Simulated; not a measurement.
# Sc2O4Na2, LC-ωPBE: a self-consistent calculation at fixed positions

Program: an electronic-structure code (development build), plane waves with its own PAW datasets. The cell is a known structure type with other elements put in, then strained and with its atoms displaced. It was generated, and needn't be a real material.

## Input

Lengths are in Å, energies in eV and positions fractional. Keys for the starting density, mixing and convergence are left out.

```yaml
crystal:
  lattice:
    - [3.052044, -0.009649, 0.004722]
    - [-1.534379, 2.711769, -0.037181]
    - [0.018611, -0.158472, 12.141258]
  atoms:
    - { symbol: Sc, position: [0.752771, 0.288833, 0.248864] }
    - { symbol: Sc, position: [0.330662, 0.69688, 0.748762] }
    - { symbol: O, position: [0.396656, 0.692127, 0.143485] }
    - { symbol: O, position: [0.602512, 0.276545, 0.64268] }
    - { symbol: O, position: [0.376811, 0.667561, 0.345324] }
    - { symbol: O, position: [0.670193, 0.381498, 0.863161] }
    - { symbol: Na, position: [0.000654, 0.073512, 0.998628] }
    - { symbol: Na, position: [0.032091, 0.941185, 0.512913] }
kpoints:
  mp_grid: { grid: [4, 4, 1], shift: [0, 0, 0] }
magnetization:
  spin_polarized: false
scf:
  occupations: { method: fermi_dirac }
hamiltonian:
  pseudopotentials: { kind: paw }
  xc: lc_wpbe
basis:
  ecutwfc: 420
```

## Result

The hybrid ran on the mesh above. Its free energy and density were then corrected to a 7×7×2 mesh, by adding the change that a PBE run showed between the two meshes.

- Free energy: -9533.2906 eV per cell, -1191.6613 eV per atom (its zero depends on the PAW datasets)
- Valence electrons: 64
- k-points at the start of the run: 10
- Spin: not polarised

Electrons near each atom are the smooth valence density's integral over a sphere (radii in Å: Sc 1.40, O 0.95, Na 1.40). The spheres may overlap, only waves up to 11 Å⁻¹ are summed, and the values aren't ionic charges.

| Atom | Electrons |
|---|---|
| Sc 1 | 9.97 |
| Sc 2 | 9.70 |
| O 3 | 5.72 |
| O 4 | 5.73 |
| O 5 | 5.74 |
| O 6 | 5.67 |
| Na 7 | 8.39 |
| Na 8 | 8.39 |

Long-wave Fourier components of the smooth valence density, as the integral over the cell of the density times exp(-iG·r), in electrons:

| h k l | d, Å | Re | Im |
|---|---|---|---|
| 0 0 1 | 12.138 | 0.57 | 0.28 |
| 0 0 2 | 6.069 | -7.69 | -1.59 |
| 0 0 3 | 4.046 | 0.88 | 3.64 |
| 0 0 4 | 3.034 | 9.23 | -1.98 |
| 0 1 0 | 2.706 | 0.91 | -0.08 |
| 1 -1 0 | 2.666 | -3.49 | 2.61 |
| 0 1 -1 | 2.656 | -2.22 | -4.13 |
| 1 0 0 | 2.651 | -1.88 | 0.12 |
| 0 1 1 | 2.627 | -0.87 | -4.00 |
| 1 -1 1 | 2.612 | 8.09 | 7.78 |
| 1 0 -1 | 2.596 | -0.80 | 3.46 |
| 1 -1 -1 | 2.595 | -6.49 | 4.27 |
| 1 0 1 | 2.585 | 1.95 | 0.90 |
| 0 1 -2 | 2.496 | 16.3 | 2.27 |

This state isn't known to be the ground state.
